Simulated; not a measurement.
# Cs2Hg2Br6, a composed functional: a self-consistent calculation at fixed positions

Program: an electronic-structure code (development build), plane waves with its own PAW datasets. The cell is strained, with displaced atoms. It was generated, and needn't be a real material.

## Input

Lengths are in Å, energies in eV and positions fractional. Keys for the starting density, mixing and convergence are left out.

```yaml
crystal:
  lattice:
    - [5.620156, -0.103973, -5.60081]
    - [-0.013413, 5.848587, 0.09056]
    - [6.072303, 0.077147, 6.052957]
  atoms:
    - { symbol: Cs, position: [0.996653, 0.970094, 0.002472] }
    - { symbol: Cs, position: [0.503703, 0.011535, 0.502173] }
    - { symbol: Hg, position: [0.005748, 0.481174, 0.501455] }
    - { symbol: Hg, position: [0.508894, 0.503039, 0.99861] }
    - { symbol: Br, position: [0.253189, 0.527978, 0.745531] }
    - { symbol: Br, position: [0.757694, 0.518847, 0.249677] }
    - { symbol: Br, position: [0.002396, 0.985343, 0.469243] }
    - { symbol: Br, position: [0.507683, 0.988076, 0.988977] }
    - { symbol: Br, position: [0.243709, 0.509651, 0.256958] }
    - { symbol: Br, position: [0.745579, 0.510017, 0.757047] }
kpoints:
  mp_grid: { grid: [3, 3, 2], shift: [0.0, 0.5, 0.0] }
magnetization:
  spin_polarized: false
scf:
  occupations: { method: fermi_dirac, width: 0.1377 }
  lower_state_search: "off"
hamiltonian:
  pseudopotentials: { kind: paw }
  xc: { exchange: r2scan, correlation: pbe }
basis:
  ecutwfc: 500
```

## Result

- Free energy: -55789.0164 eV per cell, -5578.9016 eV per atom (its zero depends on the PAW datasets)
- Energy extrapolated to zero smearing: -55788.9841 eV per cell
- Valence electrons: 100
- k-points at the start of the run: 10
- Spin: not polarised

Electrons near each atom are the smooth valence density's integral over a sphere (radii in Å: Cs 1.40, Hg 1.40, Br 1.40). The spheres may overlap, only waves up to 11 Å⁻¹ are summed, and the values aren't ionic charges.

| Atom | Electrons |
|---|---|
| Cs 1 | 6.68 |
| Cs 2 | 6.68 |
| Hg 3 | 18.29 |
| Hg 4 | 18.29 |
| Br 5 | 6.05 |
| Br 6 | 6.06 |
| Br 7 | 6.05 |
| Br 8 | 6.06 |
| Br 9 | 6.06 |
| Br 10 | 6.06 |

Long-wave Fourier components of the smooth valence density, as its integral over the cell times exp(-iG·r), in electrons:

| h k l | d, Å | Re | Im |
|---|---|---|---|
| 0 0 1 | 8.573 | -0.06 | -0.48 |
| 1 0 0 | 7.932 | 0.28 | 0.89 |
| 0 1 0 | 5.846 | -32.9 | 2.34 |
| 1 0 1 | 5.833 | -32.8 | 0.18 |
| 1 0 -1 | 5.812 | -32.8 | 5.03 |
| 0 1 1 | 4.872 | -0.18 | 2.72 |
| 0 1 -1 | 4.789 | 0.23 | 4.43 |
| 1 -1 0 | 4.765 | -0.35 | 0.74 |
| 1 1 0 | 4.649 | -0.02 | -0.65 |
| 0 0 2 | 4.286 | 31.2 | 2.60 |
| 1 -1 -1 | 4.188 | 31.3 | -1.53 |
| 1 -1 1 | 4.143 | 30.9 | -4.47 |
| 1 1 1 | 4.116 | 31.0 | -0.29 |
| 1 1 -1 | 4.059 | 30.4 | -0.36 |

This state isn't known to be the ground state.
